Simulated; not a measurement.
# CNd3Al, r2SCAN: a self-consistent calculation at fixed positions

Program: an electronic-structure code (development build), plane waves with its own PAW datasets. The cell is a known structure type with other elements put in, at an estimated volume. It was generated, and needn't be a real material.

## Input

Lengths are in Å, energies in eV and positions fractional. Keys for the starting density, mixing and convergence are left out.

```yaml
crystal:
  lattice:
    - [4.872487, 0.0, 0.0]
    - [0.0, 4.872487, 0.0]
    - [0.0, 0.0, 4.872487]
  atoms:
    - { symbol: C, position: [0.5, 0.5, 0.5] }
    - { symbol: Nd, position: [0.5, 0.5, 0.0] }
    - { symbol: Nd, position: [0.0, 0.5, 0.5] }
    - { symbol: Nd, position: [0.5, 0.0, 0.5] }
    - { symbol: Al, position: [0.0, 0.0, 0.0] }
kpoints:
  mp_grid: { grid: [4, 4, 4], shift: [0.0, 0.0, 0.0] }
magnetization:
  spin_polarized: false
scf:
  occupations: { method: fermi_dirac, width: 0.063 }
  lower_state_search: standard
hamiltonian:
  pseudopotentials: { kind: paw }
  xc: r2scan
basis:
  ecutwfc: 500
```

## Result

- Free energy: -22821.0667 eV per cell, -4564.2133 eV per atom (its zero depends on the PAW datasets)
- Energy extrapolated to zero smearing: -22820.8887 eV per cell
- Valence electrons: 49
- k-points at the start of the run: 36 (the crystal's symmetry wasn't imposed)
- Spin: not polarised

Electrons near each atom are the smooth valence density's integral over a sphere (radii in Å: C 1.06, Nd 1.40, Al 1.40). The spheres may overlap, only waves up to 11 Å⁻¹ are summed, and the values aren't ionic charges.

| Atom | Electrons |
|---|---|
| C 1 | 3.84 |
| Nd 2 | 11.64 |
| Nd 3 | 11.64 |
| Nd 4 | 11.64 |
| Al 5 | 1.89 |

Long-wave Fourier components of the smooth valence density, as its integral over the cell times exp(-iG·r), in electrons:

| h k l | d, Å | Re | Im |
|---|---|---|---|
| 0 0 1 | 4.872 | -11.8 | 0.00 |
| 0 1 0 | 4.872 | -11.8 | 0.00 |
| 1 0 0 | 4.872 | -11.8 | 0.00 |
| 0 1 1 | 3.445 | -3.93 | 0.00 |
| 0 1 -1 | 3.445 | -3.94 | 0.00 |
| 1 0 1 | 3.445 | -3.93 | 0.00 |
| 1 0 -1 | 3.445 | -3.94 | 0.00 |
| 1 1 0 | 3.445 | -3.93 | 0.00 |
| 1 -1 0 | 3.445 | -3.94 | 0.00 |
| 1 1 1 | 2.813 | 15.9 | 0.00 |
| 1 1 -1 | 2.813 | 15.9 | 0.00 |
| 1 -1 1 | 2.813 | 15.9 | 0.00 |
| 1 -1 -1 | 2.813 | 15.9 | 0.00 |
| 0 0 2 | 2.436 | 16.2 | 0.00 |

This state isn't known to be the ground state.
